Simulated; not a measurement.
# AuGe2Cu, a composed functional: a self-consistent calculation at fixed positions

Program: an electronic-structure code (development build), plane waves with its own PAW datasets. The cell is a known structure type with other elements put in, then strained and with its atoms displaced. It was generated, and needn't be a real material.

## Input

Lengths are in Å, energies in eV and positions fractional. Keys for the starting density, mixing and convergence are left out.

```yaml
crystal:
  lattice:
    - [0.003083, 3.188531, 2.963815]
    - [3.227883, -0.025718, 2.992616]
    - [3.29416, 3.283608, -0.091995]
  atoms:
    - { symbol: Au, position: [0.99137, 0.015764, 0.997191] }
    - { symbol: Ge, position: [0.240575, 0.242532, 0.259391] }
    - { symbol: Ge, position: [0.775398, 0.760803, 0.707304] }
    - { symbol: Cu, position: [0.488385, 0.499098, 0.505169] }
kpoints:
  mp_grid: { grid: [5, 5, 5], shift: [0.5, 0.0, 0.5] }
magnetization:
  spin_polarized: false
scf:
  occupations: { method: cold, width: 0.1727 }
  lower_state_search: "off"
hamiltonian:
  pseudopotentials: { kind: paw }
  xc: { exchange: { rpbe: 0.23, pbe: 0.77 }, correlation: pbesol }
basis:
  ecutwfc: 420
```

## Result

- Free energy: -28403.4057 eV per cell, -7100.8514 eV per atom (its zero depends on the PAW datasets)
- Energy extrapolated to zero smearing: -28403.4044 eV per cell
- Valence electrons: 66
- k-points at the start of the run: 63
- Spin: not polarised

Electrons near each atom are the smooth valence density's integral over a sphere (radii in Å: Au 1.40, Ge 1.40, Cu 1.40). The spheres may overlap, only waves up to 11 Å⁻¹ are summed, and the values aren't ionic charges.

| Atom | Electrons |
|---|---|
| Au 1 | 17.96 |
| Ge 2 | 12.91 |
| Ge 3 | 12.96 |
| Cu 4 | 18.49 |

Long-wave Fourier components of the smooth valence density, as its integral over the cell times exp(-iG·r), in electrons:

| h k l | d, Å | Re | Im |
|---|---|---|---|
| 0 0 1 | 3.760 | -5.56 | 0.40 |
| 0 1 0 | 3.660 | -1.01 | -1.44 |
| 1 0 0 | 3.614 | 0.13 | -0.53 |
| 1 1 1 | 3.613 | -2.25 | -1.10 |
| 0 1 1 | 3.258 | 7.59 | -3.32 |
| 1 0 1 | 3.247 | 7.43 | 0.41 |
| 1 1 0 | 3.022 | 7.26 | 1.79 |
| 1 1 2 | 2.324 | 37.5 | 2.46 |
| 1 -1 0 | 2.276 | 37.0 | 1.54 |
| 0 1 -1 | 2.256 | 36.3 | -2.30 |
| 1 0 -1 | 2.238 | 35.8 | -0.72 |
| 1 2 1 | 2.195 | 35.9 | 0.12 |
| 2 1 1 | 2.171 | 35.4 | 1.57 |
| 1 0 2 | 1.982 | -1.34 | 1.02 |

This state isn't known to be the ground state.
